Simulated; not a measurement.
# Lu8Br8O8, r2SCAN: a self-consistent calculation at fixed positions

Program: an electronic-structure code (development build), plane waves with its own PAW datasets. The cell is strained, with displaced atoms. It was generated, and needn't be a real material.

## Input

Lengths are in Å, energies in eV and positions fractional. Keys for the starting density, mixing and convergence are left out.

```yaml
crystal:
  lattice:
    - [7.530148, 3.680391, 0.039556]
    - [-0.020745, 7.402273, 0.011051]
    - [3.808018, 0.001889, 8.49125]
  atoms:
    - { symbol: Lu, position: [0.191203, 0.28224, 0.365656] }
    - { symbol: Lu, position: [0.189348, 0.779187, 0.364423] }
    - { symbol: Lu, position: [0.692636, 0.027327, 0.368696] }
    - { symbol: Lu, position: [0.693445, 0.529996, 0.36527] }
    - { symbol: Lu, position: [0.309369, 0.469201, 0.633125] }
    - { symbol: Lu, position: [0.306648, 0.969082, 0.635586] }
    - { symbol: Lu, position: [0.810908, 0.223707, 0.632921] }
    - { symbol: Lu, position: [0.811168, 0.713747, 0.630178] }
    - { symbol: Br, position: [0.042486, 0.103718, 0.167764] }
    - { symbol: Br, position: [0.036261, 0.609901, 0.168062] }
    - { symbol: Br, position: [0.543325, 0.352209, 0.167634] }
    - { symbol: Br, position: [0.537653, 0.854919, 0.169062] }
    - { symbol: Br, position: [0.455631, 0.147918, 0.832314] }
    - { symbol: Br, position: [0.458832, 0.642874, 0.828201] }
    - { symbol: Br, position: [0.961887, 0.391337, 0.832244] }
    - { symbol: Br, position: [0.95993, 0.894474, 0.828385] }
    - { symbol: O, position: [0.126415, 0.057502, 0.504614] }
    - { symbol: O, position: [0.127905, 0.553565, 0.502343] }
    - { symbol: O, position: [0.627908, 0.310201, 0.499893] }
    - { symbol: O, position: [0.620777, 0.817798, 0.49734] }
    - { symbol: O, position: [0.375468, 0.188625, 0.499051] }
    - { symbol: O, position: [0.374075, 0.69523, 0.502035] }
    - { symbol: O, position: [0.875779, 0.440327, 0.496897] }
    - { symbol: O, position: [0.872466, 0.942694, 0.504167] }
kpoints:
  mp_grid: { grid: [3, 3, 2], shift: [0.0, 0.5, 0.5] }
magnetization:
  spin_polarized: false
scf:
  occupations: { method: cold, width: 0.0318 }
  lower_state_search: "off"
hamiltonian:
  pseudopotentials: { kind: paw }
  xc: r2scan
basis:
  ecutwfc: 500
```

## Result

- Free energy: -144895.5037 eV per cell, -6037.3127 eV per atom (its zero depends on the PAW datasets)
- Energy extrapolated to zero smearing: -144895.5037 eV per cell
- Valence electrons: 304
- k-points at the start of the run: 9
- Spin: not polarised

Electrons near each atom are the smooth valence density's integral over a sphere (radii in Å: Lu 1.40, Br 1.40, O 0.95). The spheres may overlap, only waves up to 11 Å⁻¹ are summed, and the values aren't ionic charges.

| Atom | Electrons |
|---|---|
| Lu 1 | 23.03 |
| Lu 2 | 22.96 |
| Lu 3 | 23.07 |
| Lu 4 | 23.01 |
| Lu 5 | 23.02 |
| Lu 6 | 23.08 |
| Lu 7 | 23.04 |
| Lu 8 | 23.03 |
| Br 9 | 6.14 |
| Br 10 | 6.14 |
| Br 11 | 6.14 |
| Br 12 | 6.14 |
| Br 13 | 6.14 |
| Br 14 | 6.15 |
| Br 15 | 6.14 |
| Br 16 | 6.15 |
| O 17 | 5.84 |
| O 18 | 5.85 |
| O 19 | 5.84 |
| O 20 | 5.85 |
| O 21 | 5.84 |
| O 22 | 5.84 |
| O 23 | 5.87 |
| O 24 | 5.84 |

Long-wave Fourier components of the smooth valence density, as its integral over the cell times exp(-iG·r), in electrons:

| h k l | d, Å | Re | Im |
|---|---|---|---|
| 0 0 1 | 8.474 | -148 | -0.03 |
| 1 0 1 | 6.912 | 0.36 | -0.84 |
| 1 0 0 | 6.866 | 1.40 | -0.34 |
| 0 1 0 | 6.533 | -1.07 | -0.15 |
| 1 1 0 | 6.499 | -0.52 | -1.05 |
| 0 1 -1 | 5.740 | -0.31 | 0.01 |
| 1 1 1 | 5.735 | 1.99 | 1.12 |
| 0 1 1 | 4.748 | 1.60 | -0.29 |
| 1 1 -1 | 4.724 | -0.29 | -0.91 |
| 1 0 2 | 4.541 | -0.94 | 1.64 |
| 1 0 -1 | 4.502 | -1.81 | -0.83 |
| 0 0 2 | 4.237 | 7.09 | -0.72 |
| 1 -1 1 | 4.141 | 1.02 | -0.56 |
| 2 1 1 | 4.122 | -0.23 | 0.17 |

This state isn't known to be the ground state.
